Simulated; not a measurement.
# ZnCoSc2F11, r2SCAN: a self-consistent calculation at fixed positions

Program: an electronic-structure code (development build), plane waves with its own PAW datasets. The cell is a known structure type with other elements put in, at an estimated volume. It was generated, and needn't be a real material.

## Input

Lengths are in Å, energies in eV and positions fractional. Keys for the starting density, mixing and convergence are left out.

```yaml
crystal:
  lattice:
    - [4.488179, 3.32752, 0.0]
    - [4.488179, -3.32752, 0.0]
    - [3.394954, 0.0, -6.881261]
  atoms:
    - { symbol: Zn, position: [0.0, 0.0, 0.0] }
    - { symbol: Co, position: [0.0, 0.0, 0.5] }
    - { symbol: Sc, position: [0.5049, 0.5049, 0.76426] }
    - { symbol: Sc, position: [0.4951, 0.4951, 0.23574] }
    - { symbol: F, position: [0.5, 0.5, 0.5] }
    - { symbol: F, position: [0.3292, 0.6708, 0.0] }
    - { symbol: F, position: [0.6708, 0.3292, 0.0] }
    - { symbol: F, position: [0.2479, 0.2479, 0.3506] }
    - { symbol: F, position: [0.7521, 0.7521, 0.6494] }
    - { symbol: F, position: [0.2668, 0.2668, 0.8905] }
    - { symbol: F, position: [0.7332, 0.7332, 0.1095] }
    - { symbol: F, position: [0.222, 0.8088, 0.6876] }
    - { symbol: F, position: [0.1912, 0.778, 0.3124] }
    - { symbol: F, position: [0.778, 0.1912, 0.3124] }
    - { symbol: F, position: [0.8088, 0.222, 0.6876] }
kpoints:
  mp_grid: { grid: [4, 4, 3], shift: [0.0, 0.0, 0.5] }
magnetization:
  spin_polarized: false
scf:
  occupations: { method: gaussian, width: 0.2625 }
  lower_state_search: "off"
hamiltonian:
  pseudopotentials: { kind: paw }
  xc: r2scan
basis:
  ecutwfc: 500
```

## Result

- Free energy: -21661.2071 eV per cell, -1444.0805 eV per atom (its zero depends on the PAW datasets)
- Energy extrapolated to zero smearing: -21661.2071 eV per cell
- Valence electrons: 128
- k-points at the start of the run: 17
- Spin: not polarised

Electrons near each atom are the smooth valence density's integral over a sphere (radii in Å: Zn 1.40, Co 1.39, Sc 1.40, F 0.96). The spheres may overlap, only waves up to 11 Å⁻¹ are summed, and the values aren't ionic charges.

| Atom | Electrons |
|---|---|
| Zn 1 | 10.65 |
| Co 2 | 16.33 |
| Sc 3 | 10.20 |
| Sc 4 | 10.20 |
| F 5 | 6.78 |
| F 6 | 6.77 |
| F 7 | 6.77 |
| F 8 | 6.73 |
| F 9 | 6.73 |
| F 10 | 6.75 |
| F 11 | 6.75 |
| F 12 | 6.72 |
| F 13 | 6.72 |
| F 14 | 6.72 |
| F 15 | 6.72 |

Long-wave Fourier components of the smooth valence density, as its integral over the cell times exp(-iG·r), in electrons:

| h k l | d, Å | Re | Im |
|---|---|---|---|
| 0 0 1 | 6.881 | -4.25 | 0.00 |
| 0 1 0 | 5.129 | 0.79 | 0.00 |
| 1 0 0 | 5.129 | 0.79 | 0.00 |
| 0 1 1 | 4.814 | -11.6 | 0.00 |
| 1 0 1 | 4.814 | -11.6 | 0.00 |
| 1 1 1 | 4.433 | -4.96 | 0.00 |
| 1 1 0 | 4.025 | 56.2 | 0.00 |
| 0 1 -1 | 3.649 | -6.82 | 0.00 |
| 1 0 -1 | 3.649 | -6.82 | 0.00 |
| 1 1 2 | 3.486 | 5.91 | 0.00 |
| 0 0 2 | 3.441 | 8.21 | 0.00 |
| 1 -1 0 | 3.328 | 37.7 | 0.00 |
| 0 1 2 | 3.324 | 40.4 | 0.00 |
| 1 0 2 | 3.324 | 40.4 | 0.00 |

This state isn't known to be the ground state.
